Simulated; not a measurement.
# Ta8O23NK8, PBE: a self-consistent calculation at fixed positions

Program: an electronic-structure code (development build), plane waves with its own PAW datasets. The cell is a crystal's, with a point defect. It was generated, and needn't be a real material.

## Input

Lengths are in Å, energies in eV and positions fractional. Keys for the starting density, mixing and convergence are left out.

```yaml
crystal:
  lattice:
    - [7.98117416, 0.0, 0.0]
    - [0.0, 7.98117416, 0.0]
    - [0.0, 0.0, 7.98117416]
  atoms:
    - { symbol: Ta, position: [0.0, 0.0, 0.0] }
    - { symbol: Ta, position: [0.0, 0.0, 0.5] }
    - { symbol: Ta, position: [0.0, 0.5, 0.0] }
    - { symbol: Ta, position: [0.0, 0.5, 0.5] }
    - { symbol: Ta, position: [0.5, 0.0, 0.0] }
    - { symbol: Ta, position: [0.5, 0.0, 0.5] }
    - { symbol: Ta, position: [0.5, 0.5, 0.013784688] }
    - { symbol: Ta, position: [0.5, 0.5, 0.486215312] }
    - { symbol: O, position: [0.25, 0.0, 0.0] }
    - { symbol: O, position: [0.25, 0.0, 0.5] }
    - { symbol: O, position: [0.25, 0.5, 0.0] }
    - { symbol: O, position: [0.25, 0.5, 0.5] }
    - { symbol: O, position: [0.75, 0.0, 0.0] }
    - { symbol: O, position: [0.75, 0.0, 0.5] }
    - { symbol: O, position: [0.75, 0.5, 0.0] }
    - { symbol: O, position: [0.75, 0.5, 0.5] }
    - { symbol: O, position: [0.0, 0.25, 0.0] }
    - { symbol: O, position: [0.0, 0.25, 0.5] }
    - { symbol: O, position: [0.0, 0.75, 0.0] }
    - { symbol: O, position: [0.0, 0.75, 0.5] }
    - { symbol: O, position: [0.5, 0.25, 0.0] }
    - { symbol: O, position: [0.5, 0.25, 0.5] }
    - { symbol: O, position: [0.5, 0.75, 0.0] }
    - { symbol: O, position: [0.5, 0.75, 0.5] }
    - { symbol: O, position: [0.0, 0.0, 0.25] }
    - { symbol: O, position: [0.0, 0.0, 0.75] }
    - { symbol: O, position: [0.0, 0.5, 0.25] }
    - { symbol: O, position: [0.0, 0.5, 0.75] }
    - { symbol: O, position: [0.5, 0.0, 0.25] }
    - { symbol: O, position: [0.5, 0.0, 0.75] }
    - { symbol: O, position: [0.5, 0.5, 0.25] }
    - { symbol: "N", position: [0.5, 0.5, 0.75], spin: 1.0 }
    - { symbol: K, position: [0.25, 0.25, 0.25] }
    - { symbol: K, position: [0.25, 0.25, 0.75] }
    - { symbol: K, position: [0.25, 0.75, 0.25] }
    - { symbol: K, position: [0.25, 0.75, 0.75] }
    - { symbol: K, position: [0.75, 0.25, 0.25] }
    - { symbol: K, position: [0.75, 0.25, 0.75] }
    - { symbol: K, position: [0.75, 0.75, 0.25] }
    - { symbol: K, position: [0.75, 0.75, 0.75] }
kpoints:
  mp_grid: { grid: [3, 3, 3], shift: [0.0, 0.0, 0.0] }
magnetization:
  spin_polarized: true
scf:
  occupations: { method: fermi_dirac }
hamiltonian:
  pseudopotentials: { kind: paw }
  xc: pbe
basis:
  ecutwfc: 420
```

## Result

- Free energy: -105238.9299 eV per cell, -2630.9732 eV per atom (its zero depends on the PAW datasets)
- Energy extrapolated to zero smearing: -105238.8652 eV per cell
- Valence electrons: 319
- k-points at the start of the run: 6
- Spin: collinear

Electrons near each atom are the smooth valence density's integral over a sphere (radii in Å: Ta 1.40, O 0.95, N 1.02, K 1.40). The spheres may overlap, only waves up to 11 Å⁻¹ are summed, and the values aren't ionic charges. The spin moments are the program's own, from other spheres that don't overlap.

| Atom | Electrons | Spin moment, μB |
|---|---|---|
| Ta 1 | 11.81 | 0.00 |
| Ta 2 | 11.81 | 0.00 |
| Ta 3 | 11.81 | 0.00 |
| Ta 4 | 11.81 | 0.00 |
| Ta 5 | 11.81 | 0.00 |
| Ta 6 | 11.81 | 0.00 |
| Ta 7 | 11.93 | -0.01 |
| Ta 8 | 11.93 | -0.01 |
| O 9 | 5.78 | 0.00 |
| O 10 | 5.78 | 0.00 |
| O 11 | 5.78 | 0.03 |
| O 12 | 5.78 | 0.03 |
| O 13 | 5.78 | 0.00 |
| O 14 | 5.78 | 0.00 |
| O 15 | 5.78 | 0.03 |
| O 16 | 5.78 | 0.03 |
| O 17 | 5.78 | 0.00 |
| O 18 | 5.78 | 0.00 |
| O 19 | 5.78 | 0.00 |
| O 20 | 5.78 | 0.00 |
| O 21 | 5.78 | 0.03 |
| O 22 | 5.78 | 0.03 |
| O 23 | 5.78 | 0.03 |
| O 24 | 5.78 | 0.03 |
| O 25 | 5.78 | 0.00 |
| O 26 | 5.78 | 0.00 |
| O 27 | 5.78 | 0.01 |
| O 28 | 5.78 | 0.01 |
| O 29 | 5.78 | 0.01 |
| O 30 | 5.78 | 0.01 |
| O 31 | 5.91 | -0.01 |
| N 32 | 4.76 | 0.62 |
| K 33 | 7.95 | 0.00 |
| K 34 | 7.94 | 0.00 |
| K 35 | 7.95 | 0.00 |
| K 36 | 7.94 | 0.00 |
| K 37 | 7.95 | 0.00 |
| K 38 | 7.94 | 0.00 |
| K 39 | 7.95 | 0.00 |
| K 40 | 7.94 | 0.00 |

Long-wave Fourier components of the smooth valence density, as its integral over the cell times exp(-iG·r), in electrons:

| h k l | d, Å | Re | Im |
|---|---|---|---|
| 0 0 1 | 7.981 | 0.00 | -2.90 |
| 0 1 0 | 7.981 | 1.01 | 0.00 |
| 1 0 0 | 7.981 | 1.01 | 0.00 |
| 0 1 1 | 5.644 | 0.00 | 2.71 |
| 0 1 -1 | 5.644 | 0.00 | -2.71 |
| 1 0 1 | 5.644 | 0.00 | 2.71 |
| 1 0 -1 | 5.644 | 0.00 | -2.71 |
| 1 1 0 | 5.644 | -1.02 | 0.00 |
| 1 -1 0 | 5.644 | -1.02 | 0.00 |
| 1 1 1 | 4.608 | 0.00 | -2.55 |
| 1 1 -1 | 4.608 | 0.00 | 2.55 |
| 1 -1 1 | 4.608 | 0.00 | -2.55 |
| 1 -1 -1 | 4.608 | 0.00 | 2.55 |
| 0 0 2 | 3.991 | 58.5 | 0.00 |

This state isn't known to be the ground state.
